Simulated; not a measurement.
# Rb3F6Bi, r2SCAN: a self-consistent calculation at fixed positions

Program: an electronic-structure code (development build), plane waves with its own PAW datasets. The cell is a known structure type with other elements put in, then strained and with its atoms displaced. It was generated, and needn't be a real material.

## Input

Lengths are in Å, energies in eV and positions fractional. Keys for the starting density, mixing and convergence are left out.

```yaml
crystal:
  lattice:
    - [0.001199, 6.50256, 0.022448]
    - [6.471711, 0.001199, -0.020871]
    - [3.251525, 3.235671, -4.633913]
  atoms:
    - { symbol: Rb, position: [0.463045, 0.489614, 0.033523], spin: 0.1 }
    - { symbol: F, position: [0.24817, 0.218738, 0.56241], spin: 0.1 }
    - { symbol: F, position: [0.813809, 0.765393, 0.434562], spin: 0.1 }
    - { symbol: Rb, position: [0.755767, 0.212594, 0.519222], spin: 0.1 }
    - { symbol: Rb, position: [0.2605, 0.763802, 0.493188], spin: 0.1 }
    - { symbol: F, position: [0.973969, 0.254662, 0.042012], spin: 0.1 }
    - { symbol: F, position: [0.305787, 0.031296, 0.973095], spin: 0.1 }
    - { symbol: F, position: [0.027582, 0.750243, 0.958379], spin: 0.1 }
    - { symbol: F, position: [0.740759, 0.018759, 0.991573], spin: 0.1 }
    - { symbol: Bi, position: [0.004156, 0.98351, 0.991177], spin: 0.1 }
kpoints:
  mp_grid: { grid: [4, 4, 4], shift: [0.0, 0.5, 0.0] }
magnetization:
  spin_polarized: true
scf:
  occupations: { method: fermi_dirac, width: 0.0467 }
hamiltonian:
  pseudopotentials: { kind: paw }
  xc: r2scan
basis:
  ecutwfc: 500
total_charge: -1.0
```

## Result

- Free energy: -27091.0824 eV per cell, -2709.1082 eV per atom (its zero depends on the PAW datasets)
- Energy extrapolated to zero smearing: -27091.0712 eV per cell
- Valence electrons: 85
- k-points at the start of the run: 32
- Spin: collinear
- Total spin moment of the cell: about 0.6 μB

Electrons near each atom are the smooth valence density's integral over a sphere (radii in Å: Rb 1.40, F 0.96, Bi 1.40). The spheres may overlap, only waves up to 11 Å⁻¹ are summed, and the values aren't ionic charges. The spin moments are the program's own, from other spheres that don't overlap.

| Atom | Electrons | Spin moment, μB |
|---|---|---|
| Rb 1 | 7.52 | 0.02 |
| F 2 | 6.82 | 0.01 |
| F 3 | 6.78 | 0.02 |
| Rb 4 | 7.54 | 0.01 |
| Rb 5 | 7.52 | 0.01 |
| F 6 | 6.86 | 0.01 |
| F 7 | 6.87 | 0.01 |
| F 8 | 7.15 | 0.02 |
| F 9 | 7.01 | 0.02 |
| Bi 10 | 15.43 | 0.01 |

Long-wave Fourier components of the smooth valence density, as its integral over the cell times exp(-iG·r), in electrons:

| h k l | d, Å | Re | Im |
|---|---|---|---|
| 1 0 0 | 5.341 | 17.9 | -1.97 |
| 0 1 1 | 5.322 | 16.7 | 2.36 |
| 1 0 1 | 5.306 | 17.7 | -0.28 |
| 0 1 0 | 5.290 | 21.7 | -1.08 |
| 0 0 1 | 4.635 | 17.9 | 1.02 |
| 1 1 1 | 4.588 | 13.5 | 0.72 |
| 1 -1 0 | 4.586 | 12.8 | -2.00 |
| 1 -1 -1 | 3.275 | 4.29 | 2.18 |
| 1 1 0 | 3.261 | 10.3 | 4.46 |
| 1 1 2 | 3.260 | 6.12 | 1.92 |
| 2 0 1 | 3.251 | 33.6 | -2.58 |
| 1 -1 1 | 3.244 | 10.9 | 0.11 |
| 0 2 1 | 3.236 | 33.2 | 2.08 |
| 1 0 -1 | 2.798 | 5.68 | -0.35 |

This state isn't known to be the ground state.
